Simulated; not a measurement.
# Rb4S6B2, PBE: a self-consistent calculation at fixed positions

Program: an electronic-structure code (development build), plane waves with its own PAW datasets. The cell is a known structure type with other elements put in, then strained and with its atoms displaced. It was generated, and needn't be a real material.

## Input

Lengths are in Å, energies in eV and positions fractional. Keys for the starting density, mixing and convergence are left out.

```yaml
crystal:
  lattice:
    - [-0.082167, 6.670549, 0.102509]
    - [6.434936, -3.414461, -0.076731]
    - [-1.10175, 3.232412, -7.066058]
  atoms:
    - { symbol: Rb, position: [0.58264, 0.794775, 0.630836] }
    - { symbol: Rb, position: [0.409692, 0.184735, 0.360385] }
    - { symbol: Rb, position: [0.796171, 0.419122, 0.814742] }
    - { symbol: Rb, position: [0.19448, 0.565658, 0.180382] }
    - { symbol: S, position: [0.118472, 0.842815, 0.611847] }
    - { symbol: S, position: [0.881616, 0.169856, 0.379394] }
    - { symbol: S, position: [0.285355, 0.353865, 0.778033] }
    - { symbol: S, position: [0.7321, 0.64851, 0.214325] }
    - { symbol: S, position: [0.222029, 0.99616, 0.008293] }
    - { symbol: S, position: [0.769006, 0.00415, 0.009598] }
    - { symbol: B, position: [0.114545, 0.044394, 0.812046] }
    - { symbol: B, position: [0.872726, 0.940857, 0.173726] }
kpoints:
  mp_grid: { grid: [3, 3, 3], shift: [0.5, 0.0, 0.5] }
magnetization:
  spin_polarized: false
scf:
  occupations: { method: fermi_dirac }
  lower_state_search: "off"
hamiltonian:
  pseudopotentials: { kind: paw }
  xc: pbe
basis:
  ecutwfc: 420
```

## Result

- Free energy: -18801.6543 eV per cell, -1566.8045 eV per atom (its zero depends on the PAW datasets)
- Energy extrapolated to zero smearing: -18801.4790 eV per cell
- Valence electrons: 78
- k-points at the start of the run: 14
- Spin: not polarised

Electrons near each atom are the smooth valence density's integral over a sphere (radii in Å: Rb 1.40, S 1.32, B 1.15). The spheres may overlap, only waves up to 11 Å⁻¹ are summed, and the values aren't ionic charges.

| Atom | Electrons |
|---|---|
| Rb 1 | 7.50 |
| Rb 2 | 7.51 |
| Rb 3 | 7.48 |
| Rb 4 | 7.49 |
| S 5 | 5.49 |
| S 6 | 5.35 |
| S 7 | 5.33 |
| S 8 | 5.38 |
| S 9 | 5.32 |
| S 10 | 5.39 |
| B 11 | 2.94 |
| B 12 | 3.05 |

Long-wave Fourier components of the smooth valence density, as its integral over the cell times exp(-iG·r), in electrons:

| h k l | d, Å | Re | Im |
|---|---|---|---|
| 0 0 1 | 7.119 | 2.99 | -0.84 |
| 0 1 0 | 6.326 | 5.66 | -0.27 |
| 1 -1 1 | 5.585 | 2.81 | 0.83 |
| 1 0 0 | 5.581 | 2.75 | 0.08 |
| 1 -1 0 | 5.429 | 5.00 | -0.43 |
| 1 0 1 | 5.225 | 5.92 | -0.32 |
| 0 1 -1 | 5.108 | -0.96 | 0.58 |
| 0 1 1 | 4.423 | -2.35 | -1.03 |
| 1 0 -1 | 3.862 | 6.11 | 0.99 |
| 1 -1 2 | 3.789 | 6.21 | -0.55 |
| 1 -1 -1 | 3.645 | -1.84 | -0.34 |
| 1 -2 1 | 3.593 | -2.38 | 1.27 |
| 0 0 2 | 3.559 | -8.82 | -1.53 |
| 1 1 0 | 3.530 | -2.05 | -0.37 |

This state isn't known to be the ground state.
